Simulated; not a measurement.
# Na4I2Cu2, PBE: a self-consistent calculation at fixed positions

Program: an electronic-structure code (development build), plane waves with its own PAW datasets. The cell is a known structure type with other elements put in, then strained and with its atoms displaced. It was generated, and needn't be a real material.

## Input

Lengths are in Å, energies in eV and positions fractional. Keys for the starting density, mixing and convergence are left out.

```yaml
crystal:
  lattice:
    - [4.253415, -0.041632, 0.046646]
    - [-0.07096, 7.31461, 0.066028]
    - [0.100321, -2.444277, 6.899661]
  atoms:
    - { symbol: Na, position: [0.029827, 0.744447, 0.256871] }
    - { symbol: Na, position: [0.505444, 0.754548, 0.764394] }
    - { symbol: Na, position: [0.980824, 0.219336, 0.77904] }
    - { symbol: Na, position: [0.553521, 0.225299, 0.246327] }
    - { symbol: I, position: [0.457114, 0.463095, 0.988004] }
    - { symbol: I, position: [0.94482, 0.46803, 0.485852] }
    - { symbol: Cu, position: [0.047651, 0.981061, 0.976302] }
    - { symbol: Cu, position: [0.544131, 0.01727, 0.507076] }
kpoints:
  mp_grid: { grid: [4, 3, 3], shift: [0.0, 0.5, 0.5] }
magnetization:
  spin_polarized: false
scf:
  occupations: { method: fermi_dirac }
  lower_state_search: "off"
hamiltonian:
  pseudopotentials: { kind: paw }
  xc: pbe
basis:
  ecutwfc: 420
```

## Result

- Free energy: -34223.4499 eV per cell, -4277.9312 eV per atom (its zero depends on the PAW datasets)
- Energy extrapolated to zero smearing: -34223.4487 eV per cell
- Valence electrons: 108
- k-points at the start of the run: 19
- Spin: not polarised

Electrons near each atom are the smooth valence density's integral over a sphere (radii in Å: Na 1.40, I 1.40, Cu 1.40). The spheres may overlap, only waves up to 11 Å⁻¹ are summed, and the values aren't ionic charges.

| Atom | Electrons |
|---|---|
| Na 1 | 8.26 |
| Na 2 | 8.28 |
| Na 3 | 8.39 |
| Na 4 | 8.37 |
| I 5 | 15.19 |
| I 6 | 15.20 |
| Cu 7 | 18.22 |
| Cu 8 | 18.18 |

Long-wave Fourier components of the smooth valence density, as its integral over the cell times exp(-iG·r), in electrons:

| h k l | d, Å | Re | Im |
|---|---|---|---|
| 0 0 1 | 6.920 | 1.88 | 3.11 |
| 0 1 0 | 6.917 | 8.81 | -6.12 |
| 0 1 -1 | 5.955 | 0.63 | -2.09 |
| 1 0 0 | 4.252 | -0.16 | 2.84 |
| 0 1 1 | 4.250 | -0.16 | 6.26 |
| 1 0 1 | 3.659 | 8.93 | -16.5 |
| 1 -1 0 | 3.640 | -5.39 | -4.02 |
| 1 1 0 | 3.604 | 5.28 | 2.78 |
| 0 1 -2 | 3.598 | 5.25 | -5.29 |
| 0 2 -1 | 3.596 | -1.38 | 4.13 |
| 1 0 -1 | 3.587 | 6.95 | -15.0 |
| 1 -1 1 | 3.508 | 26.0 | 4.03 |
| 0 0 2 | 3.460 | 25.3 | 11.0 |
| 0 2 0 | 3.458 | 23.8 | 5.05 |

This state isn't known to be the ground state.
